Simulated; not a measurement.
# CdAgCs2Cl6, a composed functional: a self-consistent calculation at fixed positions

Program: an electronic-structure code (development build), plane waves with its own PAW datasets. The cell is a known structure type with other elements put in, at an estimated volume. It was generated, and needn't be a real material.

## Input

Lengths are in Å, energies in eV and positions fractional. Keys for the starting density, mixing and convergence are left out.

```yaml
crystal:
  lattice:
    - [0.0, 7.396373, 0.0]
    - [7.396373, 0.0, 0.0]
    - [3.698186, 3.698186, -5.517213]
  atoms:
    - { symbol: Cd, position: [0.0, 0.0, 0.0] }
    - { symbol: Ag, position: [0.5, 0.5, 0.0] }
    - { symbol: Cs, position: [0.75, 0.25, 0.5] }
    - { symbol: Cs, position: [0.25, 0.75, 0.5] }
    - { symbol: Cl, position: [0.285, 0.285, 0.43] }
    - { symbol: Cl, position: [0.715, 0.715, 0.57] }
    - { symbol: Cl, position: [0.22, 0.22, 0.0] }
    - { symbol: Cl, position: [0.22, 0.78, 0.0] }
    - { symbol: Cl, position: [0.78, 0.78, 0.0] }
    - { symbol: Cl, position: [0.78, 0.22, 0.0] }
kpoints:
  mp_grid: { grid: [2, 2, 2], shift: [0, 0, 0] }
magnetization:
  spin_polarized: false
scf:
  occupations: { method: fermi_dirac, width: 0.0535 }
hamiltonian:
  pseudopotentials: { kind: paw }
  xc: { exchange: pbesol, correlation: pbesol, exx: { coeff: 0.187 } }
basis:
  ecutwfc: 420
```

## Result

The hybrid ran on the mesh above. Its free energy and density were then corrected to a 3×3×3 mesh, by adding the change that a PBEsol run showed between the two meshes.

- Free energy: -33357.7473 eV per cell, -3335.7747 eV per atom (its zero depends on the PAW datasets)
- Valence electrons: 99
- k-points at the start of the run: 4
- Spin: not polarised

Electrons near each atom are the smooth valence density's integral over a sphere (radii in Å: Cd 1.40, Ag 1.40, Cs 1.40, Cl 1.28). The spheres may overlap, only waves up to 11 Å⁻¹ are summed, and the values aren't ionic charges.

| Atom | Electrons |
|---|---|
| Cd 1 | 19.08 |
| Ag 2 | 17.96 |
| Cs 3 | 6.67 |
| Cs 4 | 6.67 |
| Cl 5 | 6.22 |
| Cl 6 | 6.22 |
| Cl 7 | 6.25 |
| Cl 8 | 6.25 |
| Cl 9 | 6.25 |
| Cl 10 | 6.25 |

Long-wave Fourier components of the smooth valence density, as its integral over the cell times exp(-iG·r), in electrons:

| h k l | d, Å | Re | Im |
|---|---|---|---|
| 0 1 0 | 6.144 | 2.69 | 0.00 |
| 0 1 1 | 6.144 | 2.69 | 0.00 |
| 1 0 0 | 6.144 | 2.69 | 0.00 |
| 1 0 1 | 6.144 | 2.69 | 0.00 |
| 0 0 1 | 5.517 | 34.1 | 0.00 |
| 1 1 1 | 5.230 | 33.5 | 0.00 |
| 1 -1 0 | 5.230 | 33.5 | 0.00 |
| 1 1 0 | 3.796 | 30.7 | 0.00 |
| 1 1 2 | 3.796 | 30.7 | 0.00 |
| 1 -1 1 | 3.796 | 30.7 | 0.00 |
| 1 -1 -1 | 3.796 | 30.7 | 0.00 |
| 0 2 1 | 3.698 | 30.0 | 0.00 |
| 2 0 1 | 3.698 | 30.0 | 0.00 |
| 0 1 2 | 3.293 | 8.75 | 0.00 |

This state isn't known to be the ground state.
